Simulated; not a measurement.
# Si8Ce4, a composed functional: a self-consistent calculation at fixed positions

Program: an electronic-structure code (development build), plane waves with its own PAW datasets. The cell is strained, with displaced atoms. It was generated, and needn't be a real material.

## Input

Lengths are in Å, energies in eV and positions fractional. Keys for the starting density, mixing and convergence are left out.

```yaml
crystal:
  lattice:
    - [-0.0624, 8.209507, -0.003748]
    - [4.017999, -0.0312, 0.037289]
    - [1.931311, 2.039898, -6.720736]
  atoms:
    - { symbol: Si, position: [0.239974, 0.442088, 0.149472] }
    - { symbol: Si, position: [0.732556, 0.360416, 0.172299] }
    - { symbol: Si, position: [0.043777, 0.664455, 0.690229] }
    - { symbol: Si, position: [0.586466, 0.63591, 0.686] }
    - { symbol: Si, position: [0.175323, 0.815243, 0.309194] }
    - { symbol: Si, position: [0.693411, 0.824543, 0.352518] }
    - { symbol: Si, position: [0.278892, 0.553439, 0.869039] }
    - { symbol: Si, position: [0.791539, 0.53795, 0.819034] }
    - { symbol: Ce, position: [0.956982, 0.955566, 0.016047] }
    - { symbol: Ce, position: [0.51072, 0.935493, 0.973246] }
    - { symbol: Ce, position: [0.360742, 0.246129, 0.485975] }
    - { symbol: Ce, position: [0.867734, 0.24716, 0.502761] }
kpoints:
  mp_grid: { grid: [3, 5, 3], shift: [0.0, 0.0, 0.0] }
magnetization:
  spin_polarized: false
scf:
  occupations: { method: fermi_dirac }
  lower_state_search: "off"
hamiltonian:
  pseudopotentials: { kind: paw }
  xc:
    exchange: { pbe: { weight: 1.0, kappa: 0.715, mu: 0.2126 } }
    correlation: { pbe: { weight: 1.0, beta: 0.0305 } }
basis:
  ecutwfc: 420
```

## Result

- Free energy: -31463.4531 eV per cell, -2621.9544 eV per atom (its zero depends on the PAW datasets)
- Energy extrapolated to zero smearing: -31463.1513 eV per cell
- Valence electrons: 80
- k-points at the start of the run: 23
- Spin: not polarised

Electrons near each atom are the smooth valence density's integral over a sphere (radii in Å: Si 1.40, Ce 1.40). The spheres may overlap, only waves up to 11 Å⁻¹ are summed, and the values aren't ionic charges.

| Atom | Electrons |
|---|---|
| Si 1 | 4.26 |
| Si 2 | 3.88 |
| Si 3 | 3.81 |
| Si 4 | 3.96 |
| Si 5 | 3.73 |
| Si 6 | 3.91 |
| Si 7 | 3.90 |
| Si 8 | 4.22 |
| Ce 9 | 9.61 |
| Ce 10 | 9.60 |
| Ce 11 | 9.41 |
| Ce 12 | 9.58 |

Long-wave Fourier components of the smooth valence density, as its integral over the cell times exp(-iG·r), in electrons:

| h k l | d, Å | Re | Im |
|---|---|---|---|
| 1 0 0 | 7.851 | 0.82 | 4.11 |
| 0 0 1 | 6.738 | 1.30 | 0.21 |
| 1 0 1 | 6.062 | -2.39 | -0.36 |
| 1 0 -1 | 4.504 | 0.96 | 2.19 |
| 2 0 1 | 3.927 | 9.47 | -1.91 |
| 2 0 0 | 3.925 | 3.03 | 11.3 |
| 0 1 0 | 3.869 | 5.30 | -3.16 |
| 0 1 1 | 3.830 | 5.02 | 10.5 |
| 1 -1 0 | 3.606 | 0.24 | 2.62 |
| 1 1 1 | 3.548 | 2.72 | -0.06 |
| 1 0 2 | 3.487 | 0.70 | -3.12 |
| 0 0 2 | 3.369 | 15.4 | 1.86 |
| 1 1 0 | 3.350 | -0.14 | 1.63 |
| 1 -1 -1 | 3.346 | -0.33 | 4.01 |

This state isn't known to be the ground state.
